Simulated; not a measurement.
# Pd5ZnSe, BLYP: a self-consistent calculation at fixed positions

Program: an electronic-structure code (development build), plane waves with its own PAW datasets. The cell is strained, with displaced atoms. It was generated, and needn't be a real material.

## Input

Lengths are in Å, energies in eV and positions fractional. Keys for the starting density, mixing and convergence are left out.

```yaml
crystal:
  lattice:
    - [3.903468, 0.009269, 0.018662]
    - [0.009269, 3.923205, 0.013369]
    - [0.032778, 0.02348, 6.848695]
  atoms:
    - { symbol: Pd, position: [0.433719, 0.948008, 0.736398] }
    - { symbol: Pd, position: [0.943534, 0.463305, 0.726515] }
    - { symbol: Pd, position: [0.468882, 0.981443, 0.269724] }
    - { symbol: Pd, position: [0.025898, 0.50072, 0.265096] }
    - { symbol: Pd, position: [0.993437, 0.009795, 0.004998] }
    - { symbol: Zn, position: [0.487398, 0.523197, 0.993361] }
    - { symbol: Se, position: [0.002607, 0.016053, 0.507964] }
kpoints:
  mp_grid: { grid: [5, 5, 3], shift: [0.0, 0.0, 0.0] }
magnetization:
  spin_polarized: false
scf:
  occupations: { method: fermi_dirac }
  lower_state_search: "off"
hamiltonian:
  pseudopotentials: { kind: paw }
  xc: blyp
basis:
  ecutwfc: 420
```

## Result

- Free energy: -43746.7392 eV per cell, -6249.5342 eV per atom (its zero depends on the PAW datasets)
- Energy extrapolated to zero smearing: -43746.7064 eV per cell
- Valence electrons: 118
- k-points at the start of the run: 38
- Spin: not polarised

Electrons near each atom are the smooth valence density's integral over a sphere (radii in Å: Pd 1.40, Zn 1.40, Se 1.40). The spheres may overlap, only waves up to 11 Å⁻¹ are summed, and the values aren't ionic charges.

| Atom | Electrons |
|---|---|
| Pd 1 | 17.60 |
| Pd 2 | 17.57 |
| Pd 3 | 17.52 |
| Pd 4 | 17.52 |
| Pd 5 | 17.53 |
| Zn 6 | 11.56 |
| Se 7 | 15.56 |

Long-wave Fourier components of the smooth valence density, as its integral over the cell times exp(-iG·r), in electrons:

| h k l | d, Å | Re | Im |
|---|---|---|---|
| 0 0 1 | 6.848 | 5.49 | 0.63 |
| 0 1 0 | 3.923 | 16.2 | 2.23 |
| 1 0 0 | 3.903 | 17.0 | -6.12 |
| 0 0 2 | 3.424 | -16.5 | -1.57 |
| 0 1 1 | 3.414 | -6.96 | 1.28 |
| 1 0 1 | 3.405 | -11.9 | 0.20 |
| 0 1 -1 | 3.394 | -7.60 | 1.89 |
| 1 0 -1 | 3.377 | -4.53 | 0.39 |
| 1 1 0 | 2.773 | -9.08 | -17.0 |
| 1 -1 0 | 2.761 | -14.3 | 2.32 |
| 0 1 2 | 2.588 | 11.8 | -3.09 |
| 1 0 2 | 2.586 | 13.3 | -0.10 |
| 1 1 1 | 2.581 | 23.3 | 6.33 |
| 0 1 -2 | 2.571 | 13.0 | -2.20 |

This state isn't known to be the ground state.
